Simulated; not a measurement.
# Na3Cl3O3Bi, PBE: a self-consistent calculation at fixed positions

Program: an electronic-structure code (development build), plane waves with its own PAW datasets. The cell is a known structure type with other elements put in, at an estimated volume. It was generated, and needn't be a real material.

## Input

Lengths are in Å, energies in eV and positions fractional. Keys for the starting density, mixing and convergence are left out.

```yaml
crystal:
  lattice:
    - [0.0, -3.624566, 5.214398]
    - [3.062623, -1.938511, -5.214398]
    - [6.583804, 0.0, 0.0]
  atoms:
    - { symbol: Na, position: [0.2275, 0.455, 0.3175] }
    - { symbol: Cl, position: [0.8246, 0.9566, 0.6908] }
    - { symbol: Cl, position: [0.3526, 0.1772, 0.6908] }
    - { symbol: Cl, position: [0.132, 0.4846, 0.6908] }
    - { symbol: O, position: [0.2542, 0.1548, 0.1533] }
    - { symbol: O, position: [0.6919, 0.9461, 0.1533] }
    - { symbol: O, position: [0.9006, 0.5925, 0.1533] }
    - { symbol: Bi, position: [0.0, 0.0, 0.0] }
    - { symbol: Na, position: [0.7349, 0.4698, 0.7953] }
    - { symbol: Na, position: [0.51, 0.02, 0.47] }
kpoints:
  mp_grid: { grid: [4, 4, 4], shift: [0.0, 0.0, 0.0] }
magnetization:
  spin_polarized: false
scf:
  occupations: { method: fermi_dirac }
  lower_state_search: "off"
hamiltonian:
  pseudopotentials: { kind: paw }
  xc: pbe
basis:
  ecutwfc: 420
```

## Result

- Free energy: -21797.0600 eV per cell, -2179.7060 eV per atom (its zero depends on the PAW datasets)
- Energy extrapolated to zero smearing: -21796.9204 eV per cell
- Valence electrons: 81
- k-points at the start of the run: 14
- Spin: not polarised

Electrons near each atom are the smooth valence density's integral over a sphere (radii in Å: Na 1.40, Cl 1.28, O 0.95, Bi 1.40). The spheres may overlap, only waves up to 11 Å⁻¹ are summed, and the values aren't ionic charges.

| Atom | Electrons |
|---|---|
| Na 1 | 8.27 |
| Cl 2 | 6.38 |
| Cl 3 | 6.38 |
| Cl 4 | 6.38 |
| O 5 | 5.55 |
| O 6 | 5.55 |
| O 7 | 5.55 |
| Bi 8 | 13.44 |
| Na 9 | 8.33 |
| Na 10 | 8.34 |

Long-wave Fourier components of the smooth valence density, as its integral over the cell times exp(-iG·r), in electrons:

| h k l | d, Å | Re | Im |
|---|---|---|---|
| 0 0 1 | 5.468 | 6.35 | 1.05 |
| 1 0 0 | 5.214 | 9.37 | -0.20 |
| 1 -1 0 | 5.214 | 9.37 | 0.20 |
| 0 1 1 | 5.214 | 9.37 | 0.20 |
| 1 -1 -1 | 4.568 | 9.29 | -8.03 |
| 0 1 0 | 4.568 | 9.29 | -8.03 |
| 1 0 1 | 4.568 | 9.29 | 8.03 |
| 1 0 -1 | 3.288 | 23.3 | 6.63 |
| 1 -1 1 | 3.288 | 23.3 | -6.63 |
| 0 1 2 | 3.288 | 23.3 | -6.63 |
| 2 -1 0 | 3.175 | 18.2 | -2.03 |
| 1 1 1 | 3.175 | 18.2 | 2.03 |
| 1 -2 -1 | 3.175 | 18.2 | 2.03 |
| 1 -1 -2 | 2.818 | 1.15 | 4.95 |

This state isn't known to be the ground state.
